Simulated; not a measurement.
# I2AuH2, a composed functional: a self-consistent calculation at fixed positions

Program: an electronic-structure code (development build), plane waves with its own PAW datasets. The cell is a known structure type with other elements put in, then strained and with its atoms displaced. It was generated, and needn't be a real material.

## Input

Lengths are in Å, energies in eV and positions fractional. Keys for the starting density, mixing and convergence are left out.

```yaml
crystal:
  lattice:
    - [-3.739232, -0.109339, 2.357853]
    - [3.878369, 0.099449, 2.572217]
    - [0.256207, 6.837197, 2.451413]
  atoms:
    - { symbol: I, position: [0.098479, 0.107771, 0.274503] }
    - { symbol: I, position: [0.373462, 0.380599, 0.73274] }
    - { symbol: Au, position: [0.019258, 0.996433, 0.994959] }
    - { symbol: H, position: [0.773483, 0.98703, 0.994885] }
    - { symbol: H, position: [0.983922, 0.755781, 0.992324] }
kpoints:
  mp_grid: { grid: [5, 5, 3], shift: [0.5, 0.5, 0.0] }
magnetization:
  spin_polarized: false
scf:
  occupations: { method: fermi_dirac }
  lower_state_search: "off"
hamiltonian:
  pseudopotentials: { kind: paw }
  xc: { exchange: rpw86, correlation: pbe }
basis:
  ecutwfc: 420
```

## Result

- Free energy: -28373.2127 eV per cell, -5674.6425 eV per atom (its zero depends on the PAW datasets)
- Energy extrapolated to zero smearing: -28373.1833 eV per cell
- Valence electrons: 55
- k-points at the start of the run: 38
- Spin: not polarised

Electrons near each atom are the smooth valence density's integral over a sphere (radii in Å: I 1.40, Au 1.40, H 0.66). The spheres may overlap, only waves up to 11 Å⁻¹ are summed, and the values aren't ionic charges.

| Atom | Electrons |
|---|---|
| I 1 | 15.37 |
| I 2 | 15.54 |
| Au 3 | 19.66 |
| H 4 | 1.81 |
| H 5 | 1.82 |

Long-wave Fourier components of the smooth valence density, as its integral over the cell times exp(-iG·r), in electrons:

| h k l | d, Å | Re | Im |
|---|---|---|---|
| 0 0 1 | 6.834 | 14.8 | 0.68 |
| 0 1 1 | 4.082 | 15.2 | -14.9 |
| 0 1 0 | 4.024 | 15.5 | -15.0 |
| 1 0 0 | 3.902 | 16.1 | -16.5 |
| 1 0 1 | 3.830 | 15.6 | -16.4 |
| 1 -1 0 | 3.800 | 38.0 | -0.75 |
| 0 0 2 | 3.417 | -7.48 | 1.93 |
| 1 -1 -1 | 3.401 | 9.92 | -2.49 |
| 1 -1 1 | 3.246 | 10.0 | -1.44 |
| 0 1 2 | 3.145 | 12.7 | 19.3 |
| 1 0 -1 | 3.071 | 10.5 | 16.1 |
| 0 1 -1 | 3.067 | 11.4 | 17.8 |
| 1 0 2 | 2.969 | 11.4 | 16.7 |
| 1 -1 -2 | 2.613 | -6.82 | -3.76 |

This state isn't known to be the ground state.
